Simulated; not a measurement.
# C2Li2Be2Pd5Ce, a composed functional: a self-consistent calculation at fixed positions

Program: an electronic-structure code (development build), plane waves with its own PAW datasets. The cell is a stack of two films. It was generated, and needn't be a real material.

## Input

Lengths are in Å, energies in eV and positions fractional. Keys for the starting density, mixing and convergence are left out.

```yaml
crystal:
  lattice:
    - [5.439306, 0.049758, -0.054648]
    - [-0.034324, -3.813914, -0.040995]
    - [-0.091194, 0.099171, 9.275677]
  atoms:
    - { symbol: C, position: [0.730196, 0.760435, 0.082233] }
    - { symbol: C, position: [0.178574, 0.24298, 0.238733] }
    - { symbol: Li, position: [0.305748, 0.749294, 0.079219] }
    - { symbol: Li, position: [0.601445, 0.243082, 0.239433] }
    - { symbol: Be, position: [0.955956, 0.2507, 0.082504] }
    - { symbol: Be, position: [0.952329, 0.754047, 0.240448] }
    - { symbol: Pd, position: [0.615635, 0.923136, 0.467805] }
    - { symbol: Pd, position: [0.11457, 0.927031, 0.662734] }
    - { symbol: Ce, position: [0.620514, 0.920042, 0.856114] }
    - { symbol: Pd, position: [0.859314, 0.417671, 0.561642] }
    - { symbol: Pd, position: [0.111095, 0.41597, 0.852714] }
    - { symbol: Pd, position: [0.352455, 0.424458, 0.561778] }
kpoints:
  mp_grid: { grid: [4, 5, 2], shift: [0.5, 0.5, 0.0] }
magnetization:
  spin_polarized: false
scf:
  occupations: { method: fermi_dirac }
  lower_state_search: standard
hamiltonian:
  pseudopotentials: { kind: paw }
  xc: { exchange: r2scan, correlation: pbe }
basis:
  ecutwfc: 500
```

## Result

- Free energy: -42610.6857 eV per cell, -3550.8905 eV per atom (its zero depends on the PAW datasets)
- Energy extrapolated to zero smearing: -42610.5293 eV per cell
- Valence electrons: 120
- k-points at the start of the run: 20
- Spin: not polarised

Electrons near each atom are the smooth valence density's integral over a sphere (radii in Å: C 1.06, Li 1.40, Be 1.31, Pd 1.40, Ce 1.40). The spheres may overlap, only waves up to 11 Å⁻¹ are summed, and the values aren't ionic charges.

| Atom | Electrons |
|---|---|
| C 1 | 3.62 |
| C 2 | 3.35 |
| Li 3 | 2.82 |
| Li 4 | 2.80 |
| Be 5 | 2.01 |
| Be 6 | 1.78 |
| Pd 7 | 17.41 |
| Pd 8 | 17.55 |
| Ce 9 | 9.31 |
| Pd 10 | 17.48 |
| Pd 11 | 17.32 |
| Pd 12 | 17.42 |

Long-wave Fourier components of the smooth valence density, as its integral over the cell times exp(-iG·r), in electrons:

| h k l | d, Å | Re | Im |
|---|---|---|---|
| 0 0 1 | 9.273 | -32.7 | 33.7 |
| 1 0 0 | 5.438 | 7.22 | -4.33 |
| 1 0 -1 | 4.733 | -5.47 | -21.8 |
| 1 0 1 | 4.650 | 21.5 | 10.6 |
| 0 0 2 | 4.636 | 19.1 | -13.2 |
| 0 1 0 | 3.813 | -5.45 | -4.37 |
| 1 0 -2 | 3.564 | -9.22 | 21.9 |
| 0 1 -1 | 3.554 | -1.70 | 10.1 |
| 0 1 1 | 3.500 | 2.25 | -2.80 |
| 1 0 2 | 3.493 | -21.4 | 7.83 |
| 1 -1 0 | 3.149 | -3.68 | 18.0 |
| 1 1 0 | 3.095 | -18.3 | 2.62 |
| 0 0 3 | 3.091 | -23.4 | 22.1 |
| 1 -1 1 | 2.988 | -1.77 | 3.65 |

This state isn't known to be the ground state.
